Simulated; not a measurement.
# TiCa2N2, a composed functional: a self-consistent calculation at fixed positions

Program: an electronic-structure code (development build), plane waves with its own PAW datasets. The cell is a known structure type with other elements put in, at an estimated volume. It was generated, and needn't be a real material.

## Input

Lengths are in Å, energies in eV and positions fractional. Keys for the starting density, mixing and convergence are left out.

```yaml
crystal:
  lattice:
    - [0.0, 3.602807, 0.0]
    - [3.602807, 0.0, 0.0]
    - [1.801403, 1.801403, -6.36325]
  atoms:
    - { symbol: Ti, position: [0.0, 0.0, 0.0], spin: 1.0 }
    - { symbol: Ca, position: [0.336, 0.336, 0.328] }
    - { symbol: Ca, position: [0.664, 0.664, 0.672] }
    - { symbol: "N", position: [0.1455, 0.1455, 0.709] }
    - { symbol: "N", position: [0.8545, 0.8545, 0.291] }
kpoints:
  mp_grid: { grid: [3, 3, 2], shift: [0, 0, 0] }
magnetization:
  spin_polarized: true
scf:
  occupations: { method: fermi_dirac }
hamiltonian:
  pseudopotentials: { kind: paw }
  xc: { exchange: pbe, correlation: pbe, exx: { coeff: 0.219 } }
basis:
  ecutwfc: 420
```

## Result

The hybrid ran on the mesh above. Its free energy and density were then corrected to a 5×5×3 mesh, by adding the change that a PBE run showed between the two meshes.

- Free energy: -6906.8738 eV per cell, -1381.3748 eV per atom (its zero depends on the PAW datasets)
- Valence electrons: 42
- k-points at the start of the run: 8
- Spin: collinear, with every site's spin moment under 0.01 μB

Electrons near each atom are the smooth valence density's integral over a sphere (radii in Å: Ti 1.40, Ca 1.40, N 1.02). The spheres may overlap, only waves up to 11 Å⁻¹ are summed, and the values aren't ionic charges.

| Atom | Electrons |
|---|---|
| Ti 1 | 11.44 |
| Ca 2 | 8.58 |
| Ca 3 | 8.58 |
| N 4 | 4.90 |
| N 5 | 4.90 |

Long-wave Fourier components of the smooth valence density, as its integral over the cell times exp(-iG·r), in electrons:

| h k l | d, Å | Re | Im |
|---|---|---|---|
| 0 0 1 | 6.363 | 0.06 | 0.00 |
| 0 1 0 | 3.467 | 6.27 | 0.00 |
| 0 1 1 | 3.467 | 6.27 | 0.00 |
| 1 0 0 | 3.467 | 6.27 | 0.00 |
| 1 0 1 | 3.467 | 6.27 | 0.00 |
| 0 0 2 | 3.182 | -5.73 | 0.00 |
| 0 1 2 | 2.746 | 11.0 | 0.00 |
| 0 1 -1 | 2.746 | 11.0 | 0.00 |
| 1 0 2 | 2.746 | 11.0 | 0.00 |
| 1 0 -1 | 2.746 | 11.0 | 0.00 |
| 1 1 1 | 2.548 | 22.1 | 0.00 |
| 1 -1 0 | 2.548 | 22.1 | 0.00 |
| 1 -1 1 | 2.365 | 0.22 | 0.00 |
| 1 -1 -1 | 2.365 | 0.22 | 0.00 |

This state isn't known to be the ground state.
